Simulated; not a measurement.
# Mn2Cr2F9O, PBE +U: a self-consistent calculation at fixed positions

Program: an electronic-structure code (development build), plane waves with its own PAW datasets. The cell is a crystal's, with a point defect. It was generated, and needn't be a real material.

## Input

Lengths are in Å, energies in eV and positions fractional. Keys for the starting density, mixing and convergence are left out.

```yaml
crystal:
  lattice:
    - [4.239002, 2.999383, -0.002098]
    - [4.37892, -3.190344, 0.010693]
    - [3.178075, -0.057019, -6.605865]
  atoms:
    - { symbol: Mn, position: [0.522455, 0.472615, 0.757614], spin: -4.5 }
    - { symbol: Mn, position: [0.467024, 0.534086, 0.243874], spin: -4.5 }
    - { symbol: Cr, position: [0.008067, 0.996429, 0.995655], spin: 3.0 }
    - { symbol: Cr, position: [0.000833, 0.000137, 0.494057], spin: 3.0 }
    - { symbol: F, position: [0.920176, 0.084513, 0.743363] }
    - { symbol: F, position: [0.073354, 0.924572, 0.251369] }
    - { symbol: F, position: [0.720543, 0.310935, 0.029855] }
    - { symbol: O, position: [0.692892, 0.285563, 0.465424] }
    - { symbol: F, position: [0.278668, 0.693528, 0.961703] }
    - { symbol: F, position: [0.304182, 0.724511, 0.53373] }
    - { symbol: F, position: [0.734955, 0.79533, 0.117735] }
    - { symbol: F, position: [0.205946, 0.291438, 0.369081] }
    - { symbol: F, position: [0.272247, 0.198093, 0.873895] }
    - { symbol: F, position: [0.792766, 0.730758, 0.622578] }
kpoints:
  mp_grid: { grid: [4, 4, 3], shift: [0.0, 0.0, 0.0] }
magnetization:
  spin_polarized: true
scf:
  occupations: { method: fermi_dirac, width: 0.0843 }
  lower_state_search: "off"
hamiltonian:
  pseudopotentials: { kind: paw }
  xc: pbe
  hubbard:
    projectors: all-electron-ortho-atomic
    sites:
      - { species: Cr, l: d, u_eff: 1.85 }
      - { species: Mn, l: d, u_eff: 3.59 }
total_charge: -2
basis:
  ecutwfc: 420
```

## Result

- Free energy: -22382.6234 eV per cell, -1598.7588 eV per atom (its zero depends on the PAW datasets)
- Energy extrapolated to zero smearing: -22382.6175 eV per cell
- Valence electrons: 129
- k-points at the start of the run: 26
- Spin: collinear
- Total spin moment of the cell: about -3.0 μB

Electrons near each atom are the smooth valence density's integral over a sphere (radii in Å: Mn 1.40, Cr 1.40, F 0.96, O 0.95). The spheres may overlap, only waves up to 11 Å⁻¹ are summed, and the values aren't ionic charges. The spin moments are the program's own, from other spheres that don't overlap.

| Atom | Electrons | Spin moment, μB |
|---|---|---|
| Mn 1 | 14.13 | -4.12 |
| Mn 2 | 14.23 | -3.99 |
| Cr 3 | 15.10 | 2.68 |
| Cr 4 | 14.98 | 2.42 |
| F 5 | 6.83 | 0.03 |
| F 6 | 6.85 | 0.03 |
| F 7 | 6.80 | -0.02 |
| O 8 | 5.72 | -0.04 |
| F 9 | 6.83 | -0.01 |
| F 10 | 6.82 | -0.01 |
| F 11 | 6.81 | 0.00 |
| F 12 | 6.79 | -0.03 |
| F 13 | 6.82 | 0.00 |
| F 14 | 6.80 | -0.01 |

Long-wave Fourier components of the smooth valence density, as its integral over the cell times exp(-iG·r), in electrons:

| h k l | d, Å | Re | Im |
|---|---|---|---|
| 0 0 1 | 6.609 | 1.85 | 0.34 |
| 0 1 0 | 4.940 | 4.37 | 1.56 |
| 1 0 0 | 4.742 | 5.32 | -1.91 |
| 0 1 1 | 4.602 | 6.21 | 0.02 |
| 1 0 1 | 4.458 | -8.04 | -0.52 |
| 1 1 1 | 4.244 | 1.99 | -0.17 |
| 1 1 0 | 3.882 | 55.7 | 0.12 |
| 0 1 -1 | 3.524 | -4.00 | -1.12 |
| 1 0 -1 | 3.442 | 1.85 | 1.05 |
| 1 1 2 | 3.324 | 7.80 | 0.43 |
| 0 0 2 | 3.304 | 6.96 | 1.35 |
| 0 1 2 | 3.174 | 46.7 | 1.86 |
| 1 0 2 | 3.132 | 47.1 | 1.03 |
| 1 -1 0 | 3.092 | 46.6 | 0.80 |

This state isn't known to be the ground state.
